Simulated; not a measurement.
# Ru4Al2Nb2Na5H5, PBE: a self-consistent calculation at fixed positions

Program: an electronic-structure code (development build), plane waves with its own PAW datasets. The cell is a stack of two films. It was generated, and needn't be a real material.

## Input

Lengths are in Å, energies in eV and positions fractional. Keys for the starting density, mixing and convergence are left out.

```yaml
crystal:
  lattice:
    - [3.930481, -0.024134, 0.018172]
    - [1.94434, 3.451685, 0.008764]
    - [0.096294, -0.00197, 21.188]
  atoms:
    - { symbol: Ru, position: [0.778216, 0.674621, 0.12488] }
    - { symbol: Ru, position: [0.13211, 0.026444, 0.323357] }
    - { symbol: Ru, position: [0.129634, 0.014773, 0.023461] }
    - { symbol: Ru, position: [0.467009, 0.353003, 0.225223] }
    - { symbol: Al, position: [0.460795, 0.353755, 0.073803] }
    - { symbol: Al, position: [0.785587, 0.682414, 0.27423] }
    - { symbol: Nb, position: [0.137715, 0.017819, 0.17472] }
    - { symbol: Nb, position: [0.470294, 0.34094, 0.373058] }
    - { symbol: Na, position: [0.45413, 0.362496, 0.507943] }
    - { symbol: Na, position: [0.789409, 0.690403, 0.622112] }
    - { symbol: Na, position: [0.104156, 0.025207, 0.7379] }
    - { symbol: Na, position: [0.422352, 0.361071, 0.852187] }
    - { symbol: Na, position: [0.775877, 0.685774, 0.968414] }
    - { symbol: H, position: [0.777197, 0.692391, 0.448024] }
    - { symbol: H, position: [0.118469, 0.021496, 0.562769] }
    - { symbol: H, position: [0.445201, 0.351221, 0.680667] }
    - { symbol: H, position: [0.770255, 0.692095, 0.795843] }
    - { symbol: H, position: [0.099732, 0.026089, 0.910945] }
kpoints:
  mp_grid: { grid: [5, 5, 1], shift: [0.5, 0.0, 0.5] }
magnetization:
  spin_polarized: false
scf:
  occupations: { method: fermi_dirac }
  lower_state_search: "off"
hamiltonian:
  pseudopotentials: { kind: paw }
  xc: pbe
basis:
  ecutwfc: 420
```

## Result

- Free energy: -41203.9808 eV per cell, -2289.1100 eV per atom (its zero depends on the PAW datasets)
- Energy extrapolated to zero smearing: -41203.8886 eV per cell
- Valence electrons: 146
- k-points at the start of the run: 13
- Spin: not polarised

Electrons near each atom are the smooth valence density's integral over a sphere (radii in Å: Ru 1.40, Al 1.40, Nb 1.40, Na 1.40, H 0.66). The spheres may overlap, only waves up to 11 Å⁻¹ are summed, and the values aren't ionic charges.

| Atom | Electrons |
|---|---|
| Ru 1 | 15.50 |
| Ru 2 | 15.54 |
| Ru 3 | 15.12 |
| Ru 4 | 15.54 |
| Al 5 | 2.62 |
| Al 6 | 2.70 |
| Nb 7 | 11.79 |
| Nb 8 | 11.36 |
| Na 9 | 8.24 |
| Na 10 | 8.20 |
| Na 11 | 8.20 |
| Na 12 | 8.20 |
| Na 13 | 8.62 |
| H 14 | 0.55 |
| H 15 | 0.60 |
| H 16 | 0.60 |
| H 17 | 0.60 |
| H 18 | 0.58 |

Long-wave Fourier components of the smooth valence density, as its integral over the cell times exp(-iG·r), in electrons:

| h k l | d, Å | Re | Im |
|---|---|---|---|
| 0 0 1 | 21.187 | 18.3 | -41.2 |
| 0 0 2 | 10.594 | -11.1 | -9.90 |
| 0 0 3 | 7.062 | 6.77 | -0.02 |
| 0 0 4 | 5.297 | -1.24 | -4.02 |
| 0 0 5 | 4.237 | 9.57 | 14.0 |
| 0 0 6 | 3.531 | 24.4 | -8.29 |
| 0 1 0 | 3.464 | 5.90 | -7.27 |
| 1 0 0 | 3.436 | -0.85 | -9.68 |
| 0 1 -1 | 3.418 | 16.3 | 15.9 |
| 0 1 1 | 3.418 | -0.29 | 8.53 |
| 1 1 0 | 3.401 | 8.56 | -4.93 |
| 1 0 1 | 3.396 | 5.65 | 7.13 |
| 1 0 -1 | 3.388 | 20.4 | -1.15 |
| 1 1 1 | 3.362 | -8.11 | -23.5 |

This state isn't known to be the ground state.
